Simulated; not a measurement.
# MnNiAu, PBE: a self-consistent calculation at fixed positions

Program: an electronic-structure code (development build), plane waves with its own PAW datasets. The cell is a known structure type with other elements put in, at an estimated volume. It was generated, and needn't be a real material.

## Input

Lengths are in Å, energies in eV and positions fractional. Keys for the starting density, mixing and convergence are left out.

```yaml
crystal:
  lattice:
    - [2.76956975, 0.0, 0.0]
    - [-1.38478488, 2.39851776, 0.0]
    - [0.0, 0.0, 6.78389493]
  atoms:
    - { symbol: Mn, position: [0.0, 0.0, 0.0], spin: 2.78, spin_axis: [0.0, 0.0, 1.0] }
    - { symbol: Ni, position: [0.333333333, 0.666666667, 0.333333333], spin: 1.23, spin_axis: [0.47554, 0.0, 0.8797] }
    - { symbol: Au, position: [0.666666667, 0.333333333, 0.666666667] }
kpoints:
  mp_grid: { grid: [7, 7, 3], shift: [0.0, 0.0, 0.0] }
magnetization:
  noncollinear: true
  spin_orbit: false
scf:
  occupations: { method: fermi_dirac, width: 0.056 }
hamiltonian:
  pseudopotentials: { kind: paw }
  xc: pbe
basis:
  ecutwfc: 420
```

## Result

The moments were held by a constraint that the input above leaves out: spin_locking {"lock_directions": true}.

- Free energy: -22887.1747 eV per cell, -7629.0582 eV per atom (its zero depends on the PAW datasets)
- Energy extrapolated to zero smearing: -22887.1588 eV per cell
- Valence electrons: 52
- k-points at the start of the run: 20
- Spin: spinor wavefunctions
- Total spin moment of the cell: about (0.3, 0.0, 4.5) μB

Electrons near each atom are the smooth valence density's integral over a sphere (radii in Å: Mn 1.40, Ni 1.38, Au 1.40). The spheres may overlap, only waves up to 11 Å⁻¹ are summed, and the values aren't ionic charges. The spin moments are the program's own, under a smooth weight round each atom that overlaps its neighbours', so an atom can show some of a neighbour's spin and they needn't add up to the total.

| Atom | Electrons | Spin moment (x, y, z), μB |
|---|---|---|
| Mn 1 | 14.25 | 0.00, 0.00, 3.44 |
| Ni 2 | 17.38 | 0.31, 0.00, 0.59 |
| Au 3 | 18.01 | 0.00, 0.00, 0.10 |

Long-wave Fourier components of the smooth valence density, as its integral over the cell times exp(-iG·r), in electrons:

| h k l | d, Å | Re | Im |
|---|---|---|---|
| 0 0 1 | 6.784 | -3.24 | 0.17 |
| 0 0 2 | 3.392 | -2.55 | 1.24 |
| 0 1 0 | 2.398 | -1.75 | 2.39 |
| 1 0 0 | 2.398 | -1.75 | -2.39 |
| 1 -1 0 | 2.398 | -1.75 | 2.39 |
| 1 0 1 | 2.261 | -1.61 | 2.60 |
| 1 0 -1 | 2.261 | 28.4 | -0.01 |
| 0 1 1 | 2.261 | 28.4 | 0.01 |
| 0 1 -1 | 2.261 | -1.61 | -2.60 |
| 1 -1 1 | 2.261 | 28.4 | 0.01 |
| 1 -1 -1 | 2.261 | -1.61 | -2.60 |
| 0 0 3 | 2.261 | 28.4 | -0.01 |
| 0 1 2 | 1.958 | -1.14 | -3.02 |
| 0 1 -2 | 1.958 | 24.4 | 0.00 |
